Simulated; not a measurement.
# HgAg2Ca2, r2SCANh: a self-consistent calculation at fixed positions

Program: an electronic-structure code (development build), plane waves with its own PAW datasets. The cell is a crystal's, with a point defect. It was generated, and needn't be a real material.

## Input

Lengths are in Å, energies in eV and positions fractional. Keys for the starting density, mixing and convergence are left out.

```yaml
crystal:
  lattice:
    - [4.543176, 0.033797, 0.009889]
    - [-2.242319, 3.91231, -0.021246]
    - [0.016504, -0.031413, 7.585963]
  atoms:
    - { symbol: Hg, position: [0.30917, 0.672277, 0.231895] }
    - { symbol: Ag, position: [0.320338, 0.652171, 0.739462] }
    - { symbol: Ag, position: [0.668279, 0.355658, 0.265231] }
    - { symbol: Ca, position: [0.035999, 0.012235, 0.003748] }
    - { symbol: Ca, position: [0.965746, 0.977302, 0.498765] }
kpoints:
  mp_grid: { grid: [3, 3, 1], shift: [0, 0, 0] }
magnetization:
  spin_polarized: false
scf:
  occupations: { method: gaussian, width: 0.1294 }
hamiltonian:
  pseudopotentials: { kind: paw }
  xc: r2scanh
basis:
  ecutwfc: 500
```

## Result

The hybrid ran on the mesh above. Its free energy and density were then corrected to a 5×5×3 mesh, by adding the change that an r2SCAN run showed between the two meshes.

- Free energy: -32678.1218 eV per cell, -6535.6244 eV per atom (its zero depends on the PAW datasets)
- Valence electrons: 78
- k-points at the start of the run: 5
- Spin: not polarised

Electrons near each atom are the smooth valence density's integral over a sphere (radii in Å: Hg 1.40, Ag 1.40, Ca 1.40). The spheres may overlap, only waves up to 11 Å⁻¹ are summed, and the values aren't ionic charges.

| Atom | Electrons |
|---|---|
| Hg 1 | 18.82 |
| Ag 2 | 18.01 |
| Ag 3 | 18.29 |
| Ca 4 | 8.36 |
| Ca 5 | 8.35 |

Long-wave Fourier components of the smooth valence density, as its integral over the cell times exp(-iG·r), in electrons:

| h k l | d, Å | Re | Im |
|---|---|---|---|
| 0 0 1 | 7.586 | -0.78 | -18.6 |
| 1 0 0 | 3.958 | -6.01 | -14.7 |
| 0 1 0 | 3.929 | -11.5 | 14.2 |
| 1 -1 0 | 3.908 | -9.48 | 10.1 |
| 0 0 2 | 3.793 | -30.0 | -2.70 |
| 1 0 -1 | 3.510 | -11.3 | -10.2 |
| 1 0 1 | 3.509 | 12.2 | 1.12 |
| 0 1 -1 | 3.501 | 10.7 | -6.44 |
| 1 -1 1 | 3.485 | -14.5 | 7.54 |
| 0 1 1 | 3.477 | -9.34 | 7.12 |
| 1 -1 -1 | 3.463 | 14.2 | -6.96 |
| 0 1 -2 | 2.740 | 24.0 | -10.5 |
| 1 0 -2 | 2.739 | 30.6 | 10.5 |
| 1 0 2 | 2.738 | 18.9 | 11.1 |

This state isn't known to be the ground state.
